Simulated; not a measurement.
# Si2Mo2PrC, r2SCAN +U: a self-consistent calculation at fixed positions

Program: an electronic-structure code (development build), plane waves with its own PAW datasets. The cell is strained, with displaced atoms. It was generated, and needn't be a real material.

## Input

Lengths are in Å, energies in eV and positions fractional. Keys for the starting density, mixing and convergence are left out.

```yaml
crystal:
  lattice:
    - [4.222005, 0.001496, -0.000535]
    - [0.001496, 4.230442, 0.001632]
    - [-0.000687, 0.002095, 5.434023]
  atoms:
    - { symbol: Si, position: [0.514891, 0.539086, 0.299241] }
    - { symbol: Si, position: [0.518391, 0.475118, 0.721093] }
    - { symbol: Mo, position: [0.973034, 0.496976, 0.991494] }
    - { symbol: Mo, position: [0.522115, 0.032172, 0.991319] }
    - { symbol: Pr, position: [0.059171, 0.990592, 0.491565] }
    - { symbol: C, position: [0.03192, 0.02039, 0.014386] }
kpoints:
  mp_grid: { grid: [4, 4, 4], shift: [0.0, 0.5, 0.0] }
magnetization:
  spin_polarized: false
scf:
  occupations: { method: fermi_dirac }
hamiltonian:
  pseudopotentials: { kind: paw }
  xc: r2scan
  hubbard:
    projectors: all-electron-ortho-atomic
    sites:
      - { species: Mo, l: d, u: 2.96, j: 0.96 }
      - { species: Pr, l: f, u: 4.52, j: 0.62 }
basis:
  ecutwfc: 500
```

## Result

- Free energy: -18408.1602 eV per cell, -3068.0267 eV per atom (its zero depends on the PAW datasets)
- Energy extrapolated to zero smearing: -18408.1098 eV per cell
- Valence electrons: 53
- k-points at the start of the run: 32
- Spin: not polarised

Electrons near each atom are the smooth valence density's integral over a sphere (radii in Å: Si 1.40, Mo 1.40, Pr 1.40, C 1.06). The spheres may overlap, only waves up to 11 Å⁻¹ are summed, and the values aren't ionic charges.

| Atom | Electrons |
|---|---|
| Si 1 | 3.62 |
| Si 2 | 3.83 |
| Mo 3 | 12.98 |
| Mo 4 | 12.98 |
| Pr 5 | 10.42 |
| C 6 | 3.98 |

Eigenvalues of the Hubbard occupation matrices (for one spin):

- Mo 3 4d: 0.43 0.45 0.51 0.53 0.70
- Mo 4 4d: 0.43 0.44 0.52 0.53 0.70
- Pr 5 4f: 0.01 0.01 0.01 0.03 0.03 0.04 0.97

Long-wave Fourier components of the smooth valence density, as its integral over the cell times exp(-iG·r), in electrons:

| h k l | d, Å | Re | Im |
|---|---|---|---|
| 0 0 1 | 5.434 | 15.3 | 0.51 |
| 0 1 0 | 4.230 | 6.76 | -1.99 |
| 1 0 0 | 4.222 | 6.28 | 0.01 |
| 0 1 1 | 3.339 | -2.64 | -3.38 |
| 0 1 -1 | 3.337 | -3.99 | -2.05 |
| 1 0 -1 | 3.334 | -2.39 | 5.05 |
| 1 0 1 | 3.334 | -3.13 | 3.80 |
| 1 1 0 | 2.989 | -5.22 | -1.70 |
| 1 -1 0 | 2.987 | -5.82 | -4.33 |
| 0 0 2 | 2.717 | 19.0 | 1.83 |
| 1 1 1 | 2.620 | -15.7 | 0.68 |
| 1 1 -1 | 2.619 | -14.8 | 2.74 |
| 1 -1 -1 | 2.619 | -15.7 | 1.37 |
| 1 -1 1 | 2.617 | -15.1 | -0.82 |

This state isn't known to be the ground state.
